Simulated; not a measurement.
# B2Cl2O2, HSE06: a self-consistent calculation at fixed positions

Program: an electronic-structure code (development build), plane waves with its own PAW datasets. The cell is a known structure type with other elements put in, then strained and with its atoms displaced. It was generated, and needn't be a real material.

## Input

Lengths are in Å, energies in eV and positions fractional. Keys for the starting density, mixing and convergence are left out.

```yaml
crystal:
  lattice:
    - [3.311713, 0.015984, 0.030782]
    - [0.015984, 3.350023, 0.087186]
    - [0.051429, 0.145664, 5.765605]
  atoms:
    - { symbol: B, position: [0.241565, 0.245739, 0.170782] }
    - { symbol: B, position: [0.737481, 0.750318, 0.830798] }
    - { symbol: Cl, position: [0.215359, 0.256469, 0.636611] }
    - { symbol: Cl, position: [0.74063, 0.739114, 0.380304] }
    - { symbol: O, position: [0.759216, 0.25071, 0.981474] }
    - { symbol: O, position: [0.265456, 0.766234, 0.011965] }
kpoints:
  mp_grid: { grid: [4, 4, 2], shift: [0, 0, 0] }
magnetization:
  spin_polarized: false
scf:
  occupations: { method: fermi_dirac }
hamiltonian:
  pseudopotentials: { kind: paw }
  xc: hse06
basis:
  ecutwfc: 420
```

## Result

The hybrid ran on the mesh above. Its free energy and density were then corrected to a 5×5×3 mesh, by adding the change that a PBE run showed between the two meshes.

- Free energy: -3595.8181 eV per cell, -599.3030 eV per atom (its zero depends on the PAW datasets)
- Valence electrons: 32
- k-points at the start of the run: 20
- Spin: not polarised

Electrons near each atom are the smooth valence density's integral over a sphere (radii in Å: B 1.15, Cl 1.28, O 0.95). The spheres may overlap, only waves up to 11 Å⁻¹ are summed, and the values aren't ionic charges.

| Atom | Electrons |
|---|---|
| B 1 | 2.05 |
| B 2 | 2.12 |
| Cl 3 | 6.23 |
| Cl 4 | 6.21 |
| O 5 | 5.59 |
| O 6 | 5.59 |

Long-wave Fourier components of the smooth valence density, as its integral over the cell times exp(-iG·r), in electrons:

| h k l | d, Å | Re | Im |
|---|---|---|---|
| 0 0 1 | 5.759 | 5.10 | 0.64 |
| 0 1 0 | 3.347 | 0.07 | -0.04 |
| 1 0 0 | 3.311 | 0.40 | 0.08 |
| 0 1 1 | 2.960 | 4.71 | -0.25 |
| 1 0 1 | 2.893 | 1.73 | 0.35 |
| 0 0 2 | 2.880 | 7.18 | 0.38 |
| 1 0 -1 | 2.849 | -2.71 | -0.91 |
| 0 1 -1 | 2.831 | -3.23 | -0.23 |
| 1 1 0 | 2.364 | 1.70 | -1.71 |
| 1 -1 0 | 2.343 | -1.86 | 0.77 |
| 0 1 2 | 2.240 | -3.17 | 0.34 |
| 1 1 1 | 2.226 | 8.98 | -0.52 |
| 1 0 2 | 2.192 | -5.93 | -0.12 |
| 1 -1 -1 | 2.188 | -8.36 | -0.08 |

This state isn't known to be the ground state.
